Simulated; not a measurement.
# F12Zn2Ni2, PBE: a self-consistent calculation at fixed positions

Program: an electronic-structure code (development build), plane waves with its own PAW datasets. The cell is a known structure type with other elements put in, at an estimated volume. It was generated, and needn't be a real material.

## Input

Lengths are in Å, energies in eV and positions fractional. Keys for the starting density, mixing and convergence are left out.

```yaml
crystal:
  lattice:
    - [4.85522348, -2.52829753, 4.52746401]
    - [-2.32875942, 4.23949217, 0.0]
    - [4.72850304, 2.52829753, -4.52746401]
  atoms:
    - { symbol: F, position: [0.49375, 0.8537, 0.75705] }
    - { symbol: F, position: [0.99375, 0.8537, 0.25705] }
    - { symbol: F, position: [0.00625, 0.1463, 0.74295] }
    - { symbol: F, position: [0.50625, 0.1463, 0.24295] }
    - { symbol: F, position: [0.1495, 0.4399, 0.4263] }
    - { symbol: F, position: [0.6495, 0.4399, 0.9263] }
    - { symbol: F, position: [0.3505, 0.5601, 0.0737] }
    - { symbol: F, position: [0.8505, 0.5601, 0.5737] }
    - { symbol: F, position: [0.301, 0.1243, 0.5634] }
    - { symbol: F, position: [0.801, 0.1243, 0.0634] }
    - { symbol: F, position: [0.199, 0.8757, 0.9366] }
    - { symbol: F, position: [0.699, 0.8757, 0.4366] }
    - { symbol: Zn, position: [0.0, 0.0, 0.0] }
    - { symbol: Zn, position: [0.5, 0.0, 0.5] }
    - { symbol: Ni, position: [0.0, 0.0, 0.5] }
    - { symbol: Ni, position: [0.5, 0.0, 0.0] }
kpoints:
  mp_grid: { grid: [4, 5, 3], shift: [0.0, 0.0, 0.5] }
magnetization:
  spin_polarized: false
scf:
  occupations: { method: fermi_dirac }
hamiltonian:
  pseudopotentials: { kind: paw }
  xc: pbe
basis:
  ecutwfc: 420
```

## Result

- Free energy: -28012.2898 eV per cell, -1750.7681 eV per atom (its zero depends on the PAW datasets)
- Energy extrapolated to zero smearing: -28012.2811 eV per cell
- Valence electrons: 144
- k-points at the start of the run: 31
- Spin: not polarised

Electrons near each atom are the smooth valence density's integral over a sphere (radii in Å: F 0.96, Zn 1.40, Ni 1.38). The spheres may overlap, only waves up to 11 Å⁻¹ are summed, and the values aren't ionic charges.

| Atom | Electrons |
|---|---|
| F 1 | 6.69 |
| F 2 | 6.69 |
| F 3 | 6.69 |
| F 4 | 6.69 |
| F 5 | 6.69 |
| F 6 | 6.69 |
| F 7 | 6.69 |
| F 8 | 6.69 |
| F 9 | 6.70 |
| F 10 | 6.70 |
| F 11 | 6.70 |
| F 12 | 6.70 |
| Zn 13 | 11.68 |
| Zn 14 | 11.68 |
| Ni 15 | 19.39 |
| Ni 16 | 19.39 |

Long-wave Fourier components of the smooth valence density, as its integral over the cell times exp(-iG·r), in electrons:

| h k l | d, Å | Re | Im |
|---|---|---|---|
| 1 0 -1 | 4.527 | -19.4 | 0.00 |
| 1 0 1 | 4.068 | -16.6 | 0.00 |
| 1 -1 1 | 3.977 | -15.6 | 0.00 |
| 1 -1 -1 | 3.966 | -16.2 | 0.00 |
| 0 1 0 | 3.701 | 56.0 | 0.00 |
| 2 -1 0 | 3.518 | 53.2 | 0.00 |
| 0 0 2 | 3.487 | 52.9 | 0.00 |
| 2 0 0 | 2.710 | 38.7 | 0.00 |
| 0 1 -2 | 2.642 | 32.4 | 0.00 |
| 2 -1 -2 | 2.567 | 33.3 | 0.00 |
| 0 1 2 | 2.446 | 20.8 | 0.00 |
| 2 -2 0 | 2.415 | 6.97 | 0.00 |
| 2 -1 2 | 2.395 | 7.75 | 0.00 |
| 1 1 -1 | 2.357 | -2.58 | 0.00 |

This state isn't known to be the ground state.
